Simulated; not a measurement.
# LaCu2, a composed functional: a self-consistent calculation at fixed positions

Program: an electronic-structure code (development build), plane waves with its own PAW datasets. The cell is strained, with displaced atoms. It was generated, and needn't be a real material.

## Input

Lengths are in Å, energies in eV and positions fractional. Keys for the starting density, mixing and convergence are left out.

```yaml
crystal:
  lattice:
    - [2.173544, 3.964109, -0.132718]
    - [-2.090162, 3.915969, -0.092038]
    - [-0.035755, -0.114054, 3.77454]
  atoms:
    - { symbol: La, position: [0.894109, 0.054156, 0.971593] }
    - { symbol: Cu, position: [0.362419, 0.314593, 0.472861], spin: 1.0 }
    - { symbol: Cu, position: [0.689583, 0.690501, 0.529777], spin: 1.0 }
kpoints:
  mp_grid: { grid: [3, 3, 3], shift: [0, 0, 0] }
magnetization:
  spin_polarized: true
scf:
  occupations: { method: fermi_dirac }
hamiltonian:
  pseudopotentials: { kind: paw }
  xc:
    exchange: hjs_pbesol
    correlation: pbesol
    exx: { coeff: 0.323, omega: 0.293 }
basis:
  ecutwfc: 420
```

## Result

The hybrid ran on the mesh above. Its free energy and density were then corrected to a 5×5×5 mesh, by adding the change that a PBEsol run showed between the two meshes.

- Free energy: -19399.3956 eV per cell, -6466.4652 eV per atom (its zero depends on the PAW datasets)
- Valence electrons: 49
- k-points at the start of the run: 14
- Spin: collinear
- Total spin moment of the cell: about -0.3 μB

Electrons near each atom are the smooth valence density's integral over a sphere (radii in Å: La 1.40, Cu 1.40). The spheres may overlap, only waves up to 11 Å⁻¹ are summed, and the values aren't ionic charges. The spin moments are the program's own, from other spheres that don't overlap.

| Atom | Electrons | Spin moment, μB |
|---|---|---|
| La 1 | 8.22 | -0.06 |
| Cu 2 | 18.64 | -0.02 |
| Cu 3 | 18.61 | -0.02 |

Long-wave Fourier components of the smooth valence density, as its integral over the cell times exp(-iG·r), in electrons:

| h k l | d, Å | Re | Im |
|---|---|---|---|
| 1 1 0 | 3.934 | -13.5 | 5.32 |
| 1 0 0 | 3.781 | -12.0 | 6.14 |
| 0 0 1 | 3.769 | -26.1 | 1.26 |
| 0 1 0 | 3.715 | -6.96 | -1.61 |
| 1 1 -1 | 2.805 | 15.8 | -1.66 |
| 1 0 -1 | 2.730 | 21.2 | -1.36 |
| 0 1 -1 | 2.662 | 17.6 | -1.64 |
| 1 1 1 | 2.646 | 22.4 | -2.30 |
| 0 1 1 | 2.631 | 8.75 | -0.66 |
| 1 0 1 | 2.612 | 11.6 | 0.56 |
| 2 1 0 | 2.255 | 24.4 | -6.61 |
| 1 2 0 | 2.213 | 25.3 | -4.67 |
| 1 -1 0 | 2.131 | 24.3 | -2.00 |
| 2 1 -1 | 1.988 | -20.4 | 8.49 |

This state isn't known to be the ground state.
